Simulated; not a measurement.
# Sb4Th2, PBE: a self-consistent calculation at fixed positions

Program: an electronic-structure code (development build), plane waves with its own PAW datasets. The cell matches entry 2310577 of the Crystallography Open Database, at 0.983 times its volume per atom.

## Input

Lengths are in Å, energies in eV and positions fractional. Keys for the starting density, mixing and convergence are left out.

```yaml
crystal:
  lattice:
    - [4.327468, 0.0, 0.0]
    - [0.0, 4.327468, 0.0]
    - [0.0, 0.0, 9.118202]
  atoms:
    - { symbol: Sb, position: [0.0, 0.0, 0.0] }
    - { symbol: Sb, position: [0.5, 0.5, 0.0] }
    - { symbol: Th, position: [0.0, 0.5, 0.275] }
    - { symbol: Th, position: [0.5, 0.0, 0.725] }
    - { symbol: Sb, position: [0.0, 0.5, 0.637] }
    - { symbol: Sb, position: [0.5, 0.0, 0.363] }
kpoints:
  mp_grid: { grid: [4, 4, 2], shift: [0.5, 0.5, 0.5] }
magnetization:
  spin_polarized: false
scf:
  occupations: { method: fermi_dirac }
  lower_state_search: "off"
hamiltonian:
  pseudopotentials: { kind: paw }
  xc: pbe
basis:
  ecutwfc: 420
```

## Result

- Free energy: -52409.7955 eV per cell, -8734.9659 eV per atom (its zero depends on the PAW datasets)
- Energy extrapolated to zero smearing: -52409.7263 eV per cell
- Valence electrons: 84
- k-points at the start of the run: 3
- Spin: not polarised

Electrons near each atom are the smooth valence density's integral over a sphere (radii in Å: Sb 1.40, Th 1.40). The spheres may overlap, only waves up to 11 Å⁻¹ are summed, and the values aren't ionic charges.

| Atom | Electrons |
|---|---|
| Sb 1 | 13.18 |
| Sb 2 | 13.18 |
| Th 3 | 8.56 |
| Th 4 | 8.56 |
| Sb 5 | 13.27 |
| Sb 6 | 13.27 |

Long-wave Fourier components of the smooth valence density, as its integral over the cell times exp(-iG·r), in electrons:

| h k l | d, Å | Re | Im |
|---|---|---|---|
| 0 0 1 | 9.118 | 6.41 | 0.00 |
| 0 0 2 | 4.559 | 6.24 | 0.00 |
| 0 1 1 | 3.909 | 0.00 | -4.77 |
| 0 1 -1 | 3.909 | 0.00 | 4.77 |
| 1 0 1 | 3.909 | 0.00 | 4.77 |
| 1 0 -1 | 3.909 | 0.00 | -4.77 |
| 0 1 2 | 3.139 | 0.00 | 15.8 |
| 0 1 -2 | 3.139 | 0.00 | -15.8 |
| 1 0 2 | 3.139 | 0.00 | -15.8 |
| 1 0 -2 | 3.139 | 0.00 | 15.8 |
| 1 1 0 | 3.060 | -7.78 | 0.00 |
| 1 -1 0 | 3.060 | -7.78 | 0.00 |
| 0 0 3 | 3.039 | 36.6 | 0.00 |
| 1 1 1 | 2.901 | 29.6 | 0.00 |

This state isn't known to be the ground state.
